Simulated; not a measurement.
# Au2Ho2F2, PBEsol with spin-orbit coupling: a self-consistent calculation at fixed positions

Program: an electronic-structure code (development build), plane waves with its own PAW datasets. The cell is a known structure type with other elements put in, at an estimated volume. It was generated, and needn't be a real material.

## Input

Lengths are in Å, energies in eV and positions fractional. Keys for the starting density, mixing and convergence are left out.

```yaml
crystal:
  lattice:
    - [2.071325, 3.58763, 0.0]
    - [-2.071325, 3.58763, 0.0]
    - [0.0, -2.391753, 6.861596]
  atoms:
    - { symbol: Au, position: [0.1218, 0.1218, 0.3654] }
    - { symbol: Au, position: [0.8782, 0.8782, 0.6346] }
    - { symbol: Ho, position: [0.2424, 0.2424, 0.7272], spin: 4, spin_axis: [0.5, 0.86602, 0.0] }
    - { symbol: Ho, position: [0.7576, 0.7576, 0.2728], spin: 4, spin_axis: [0.5, 0.86602, 0.0] }
    - { symbol: F, position: [0.3701, 0.3701, 0.1103] }
    - { symbol: F, position: [0.6299, 0.6299, 0.8897] }
kpoints:
  mp_grid: { grid: [5, 5, 3], shift: [0.0, 0.0, 0.0] }
magnetization:
  noncollinear: true
  spin_orbit: true
scf:
  occupations: { method: cold, width: 0.1551 }
hamiltonian:
  pseudopotentials: { kind: paw_fr }
  xc: pbesol
basis:
  ecutwfc: 420
```

## Result

- Free energy: -50130.1172 eV per cell, -8355.0195 eV per atom (its zero depends on the PAW datasets)
- Energy extrapolated to zero smearing: -50130.1040 eV per cell
- Valence electrons: 94
- k-points at the start of the run: 38
- Spin: spinor wavefunctions
- Total spin moment of the cell: about (4.2, 3.4, 4.4) μB

Electrons near each atom are the smooth valence density's integral over a sphere (radii in Å: Au 1.40, Ho 1.40, F 0.96). The spheres may overlap, only waves up to 11 Å⁻¹ are summed, and the values aren't ionic charges. The spin moments are the program's own, under a smooth weight round each atom that overlaps its neighbours', so an atom can show some of a neighbour's spin and they needn't add up to the total.

| Atom | Electrons | Spin moment (x, y, z), μB |
|---|---|---|
| Au 1 | 18.43 | 0.03, 0.03, 0.03 |
| Au 2 | 18.43 | 0.03, 0.03, 0.03 |
| Ho 3 | 19.45 | 2.03, 1.60, 2.08 |
| Ho 4 | 19.45 | 2.03, 1.60, 2.08 |
| F 5 | 6.65 | 0.02, 0.01, 0.02 |
| F 6 | 6.65 | 0.02, 0.01, 0.02 |

Long-wave Fourier components of the smooth valence density, as its integral over the cell times exp(-iG·r), in electrons:

| h k l | d, Å | Re | Im |
|---|---|---|---|
| 0 0 1 | 6.862 | -17.9 | 0.00 |
| 0 1 0 | 3.534 | 12.5 | 0.00 |
| 1 0 0 | 3.534 | 12.5 | 0.00 |
| 1 1 -1 | 3.534 | 12.5 | 0.00 |
| 0 0 2 | 3.431 | -29.1 | 0.00 |
| 0 1 -1 | 3.388 | -28.7 | 0.00 |
| 1 0 -1 | 3.388 | -28.7 | 0.00 |
| 1 1 0 | 3.388 | -28.7 | 0.00 |
| 0 1 1 | 2.943 | -7.49 | 0.00 |
| 1 0 1 | 2.943 | -7.49 | 0.00 |
| 1 1 -2 | 2.943 | -7.50 | 0.00 |
| 0 1 -2 | 2.705 | -4.31 | 0.00 |
| 1 0 -2 | 2.705 | -4.31 | 0.00 |
| 1 1 1 | 2.705 | -4.31 | 0.00 |

This state isn't known to be the ground state. An open f shell has many self-consistent states, and a run often ends in a higher one.
